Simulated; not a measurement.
# K2LiAlF6, r2SCAN: a self-consistent calculation at fixed positions

Program: an electronic-structure code (development build), plane waves with its own PAW datasets. The cell matches entry 6000427 of the Crystallography Open Database, at 1.026 times its volume per atom.

## Input

Lengths are in Å, energies in eV and positions fractional. Keys for the starting density, mixing and convergence are left out.

```yaml
crystal:
  lattice:
    - [0.0, 3.954728, 3.954728]
    - [3.954728, 0.0, 3.954728]
    - [3.954728, 3.954728, 0.0]
  atoms:
    - { symbol: K, position: [0.25, 0.25, 0.25] }
    - { symbol: K, position: [0.75, 0.75, 0.75] }
    - { symbol: Li, position: [0.5, 0.5, 0.5] }
    - { symbol: Al, position: [0.0, 0.0, 0.0] }
    - { symbol: F, position: [0.7689, 0.2311, 0.2311] }
    - { symbol: F, position: [0.2311, 0.7689, 0.2311] }
    - { symbol: F, position: [0.2311, 0.7689, 0.7689] }
    - { symbol: F, position: [0.7689, 0.2311, 0.7689] }
    - { symbol: F, position: [0.2311, 0.2311, 0.7689] }
    - { symbol: F, position: [0.7689, 0.7689, 0.2311] }
kpoints:
  mp_grid: { grid: [4, 4, 4], shift: [0.0, 0.0, 0.0] }
magnetization:
  spin_polarized: false
scf:
  occupations: { method: fermi_dirac }
  lower_state_search: "off"
hamiltonian:
  pseudopotentials: { kind: paw }
  xc: r2scan
basis:
  ecutwfc: 500
```

## Result

- Free energy: -8706.5445 eV per cell, -870.6544 eV per atom (its zero depends on the PAW datasets)
- Energy extrapolated to zero smearing: -8706.5445 eV per cell
- Valence electrons: 66
- k-points at the start of the run: 8
- Spin: not polarised

Electrons near each atom are the smooth valence density's integral over a sphere (radii in Å: K 1.40, Li 1.40, Al 1.40, F 0.96). The spheres may overlap, only waves up to 11 Å⁻¹ are summed, and the values aren't ionic charges.

| Atom | Electrons |
|---|---|
| K 1 | 7.86 |
| K 2 | 7.86 |
| Li 3 | 2.91 |
| Al 4 | 4.41 |
| F 5 | 6.79 |
| F 6 | 6.79 |
| F 7 | 6.79 |
| F 8 | 6.79 |
| F 9 | 6.79 |
| F 10 | 6.79 |

Long-wave Fourier components of the smooth valence density, as its integral over the cell times exp(-iG·r), in electrons:

| h k l | d, Å | Re | Im |
|---|---|---|---|
| 0 0 1 | 4.566 | 3.58 | 0.00 |
| 0 1 0 | 4.566 | 3.58 | 0.00 |
| 1 0 0 | 4.566 | 3.58 | 0.00 |
| 1 1 1 | 4.566 | 3.58 | 0.00 |
| 0 1 1 | 3.955 | 3.30 | 0.00 |
| 1 0 1 | 3.955 | 3.30 | 0.00 |
| 1 1 0 | 3.955 | 3.30 | 0.00 |
| 0 1 -1 | 2.796 | 1.40 | 0.00 |
| 1 0 -1 | 2.796 | 1.40 | 0.00 |
| 1 1 2 | 2.796 | 1.40 | 0.00 |
| 1 2 1 | 2.796 | 1.40 | 0.00 |
| 1 -1 0 | 2.796 | 1.40 | 0.00 |
| 2 1 1 | 2.796 | 1.40 | 0.00 |
| 0 1 2 | 2.385 | -2.64 | 0.00 |

This state isn't known to be the ground state.
